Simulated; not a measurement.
# Tm2Cs2Se6Zn2, PBE: a self-consistent calculation at fixed positions

Program: an electronic-structure code (development build), plane waves with its own PAW datasets. The cell is strained, with displaced atoms. It was generated, and needn't be a real material.

## Input

Lengths are in Å, energies in eV and positions fractional. Keys for the starting density, mixing and convergence are left out.

```yaml
crystal:
  lattice:
    - [3.987317, -0.063378, 0.008474]
    - [2.115852, -7.668718, -0.000798]
    - [-0.022338, -0.006884, -10.515971]
  atoms:
    - { symbol: Tm, position: [0.00517, 0.008218, 0.006434] }
    - { symbol: Tm, position: [0.025362, 0.983985, 0.49965] }
    - { symbol: Cs, position: [0.745947, 0.499264, 0.732528] }
    - { symbol: Cs, position: [0.265131, 0.502761, 0.233594] }
    - { symbol: Se, position: [0.3999, 0.215662, 0.942633] }
    - { symbol: Se, position: [0.63069, 0.778647, 0.448482] }
    - { symbol: Se, position: [0.587098, 0.78212, 0.064441] }
    - { symbol: Se, position: [0.395769, 0.237323, 0.554642] }
    - { symbol: Se, position: [0.065313, 0.8726, 0.752749] }
    - { symbol: Se, position: [0.981575, 0.102089, 0.229741] }
    - { symbol: Zn, position: [0.511116, 0.078694, 0.748873] }
    - { symbol: Zn, position: [0.496365, 0.946256, 0.245869] }
kpoints:
  mp_grid: { grid: [5, 3, 2], shift: [0.0, 0.0, 0.5] }
magnetization:
  spin_polarized: false
scf:
  occupations: { method: fermi_dirac }
  lower_state_search: "off"
hamiltonian:
  pseudopotentials: { kind: paw }
  xc: pbe
basis:
  ecutwfc: 420
```

## Result

- Free energy: -76629.3320 eV per cell, -6385.7777 eV per atom (its zero depends on the PAW datasets)
- Energy extrapolated to zero smearing: -76628.9317 eV per cell
- Valence electrons: 184
- k-points at the start of the run: 15
- Spin: not polarised

Electrons near each atom are the smooth valence density's integral over a sphere (radii in Å: Tm 1.40, Cs 1.40, Se 1.40, Zn 1.40). The spheres may overlap, only waves up to 11 Å⁻¹ are summed, and the values aren't ionic charges.

| Atom | Electrons |
|---|---|
| Tm 1 | 21.20 |
| Tm 2 | 21.01 |
| Cs 3 | 6.72 |
| Cs 4 | 6.71 |
| Se 5 | 15.27 |
| Se 6 | 15.23 |
| Se 7 | 15.23 |
| Se 8 | 15.10 |
| Se 9 | 15.14 |
| Se 10 | 15.50 |
| Zn 11 | 11.54 |
| Zn 12 | 11.86 |

Long-wave Fourier components of the smooth valence density, as its integral over the cell times exp(-iG·r), in electrons:

| h k l | d, Å | Re | Im |
|---|---|---|---|
| 0 0 1 | 10.516 | 1.83 | -1.13 |
| 0 1 0 | 7.634 | 80.7 | 1.19 |
| 0 1 1 | 6.182 | 13.9 | -7.44 |
| 0 1 -1 | 6.174 | -5.85 | -0.52 |
| 0 0 2 | 5.258 | 21.6 | -9.14 |
| 0 1 2 | 4.333 | 15.8 | -1.69 |
| 0 1 -2 | 4.327 | 17.0 | 1.39 |
| 1 1 0 | 3.887 | 4.89 | -0.72 |
| 1 0 0 | 3.827 | 0.57 | -5.79 |
| 0 2 0 | 3.817 | 12.5 | 2.26 |
| 1 1 -1 | 3.650 | 25.0 | -4.44 |
| 1 1 1 | 3.641 | -19.7 | -2.19 |
| 1 0 -1 | 3.601 | -7.64 | 0.33 |
| 1 0 1 | 3.591 | 7.53 | -2.22 |

This state isn't known to be the ground state.
